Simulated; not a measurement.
# ZrCo3B2, PBE: a self-consistent calculation at fixed positions

Program: an electronic-structure code (development build), plane waves with its own PAW datasets. The cell is strained, with displaced atoms. It was generated, and needn't be a real material.

## Input

Lengths are in Å, energies in eV and positions fractional. Keys for the starting density, mixing and convergence are left out.

```yaml
crystal:
  lattice:
    - [2.423809, 4.204294, 0.002286]
    - [-2.421848, 4.203162, -0.000909]
    - [0.001999, 0.000497, 3.034776]
  atoms:
    - { symbol: Zr, position: [0.007217, 0.987056, 0.982089] }
    - { symbol: Co, position: [0.496454, 0.523478, 0.524932] }
    - { symbol: Co, position: [0.518259, 0.980413, 0.515454] }
    - { symbol: Co, position: [0.004357, 0.488059, 0.536129] }
    - { symbol: B, position: [0.322558, 0.341573, 0.015013] }
    - { symbol: B, position: [0.661692, 0.671071, 0.983883] }
kpoints:
  mp_grid: { grid: [4, 4, 6], shift: [0.5, 0.5, 0.0] }
magnetization:
  spin_polarized: false
scf:
  occupations: { method: fermi_dirac }
  lower_state_search: "off"
hamiltonian:
  pseudopotentials: { kind: paw }
  xc: pbe
basis:
  ecutwfc: 420
```

## Result

- Free energy: -19877.1761 eV per cell, -3312.8627 eV per atom (its zero depends on the PAW datasets)
- Energy extrapolated to zero smearing: -19877.1297 eV per cell
- Valence electrons: 69
- k-points at the start of the run: 48
- Spin: not polarised

Electrons near each atom are the smooth valence density's integral over a sphere (radii in Å: Zr 1.40, Co 1.39, B 1.15). The spheres may overlap, only waves up to 11 Å⁻¹ are summed, and the values aren't ionic charges.

| Atom | Electrons |
|---|---|
| Zr 1 | 10.04 |
| Co 2 | 17.65 |
| Co 3 | 17.64 |
| Co 4 | 17.66 |
| B 5 | 3.05 |
| B 6 | 3.35 |

Long-wave Fourier components of the smooth valence density, as its integral over the cell times exp(-iG·r), in electrons:

| h k l | d, Å | Re | Im |
|---|---|---|---|
| 1 1 0 | 4.204 | -8.49 | -2.36 |
| 1 0 0 | 4.199 | -8.22 | 0.47 |
| 0 1 0 | 4.197 | -8.35 | 3.59 |
| 0 0 1 | 3.035 | -28.8 | 6.83 |
| 1 0 1 | 2.461 | 14.6 | -0.79 |
| 1 1 1 | 2.461 | 15.1 | 0.76 |
| 0 1 -1 | 2.461 | 14.7 | 0.92 |
| 1 1 -1 | 2.460 | 14.1 | 3.54 |
| 0 1 1 | 2.458 | 13.8 | -4.47 |
| 1 0 -1 | 2.458 | 14.9 | -1.16 |
| 2 1 0 | 2.426 | -4.95 | -0.16 |
| 1 2 0 | 2.425 | -4.54 | 3.36 |
| 1 -1 0 | 2.423 | -4.77 | 5.28 |
| 2 2 0 | 2.102 | 32.3 | -1.12 |

This state isn't known to be the ground state.
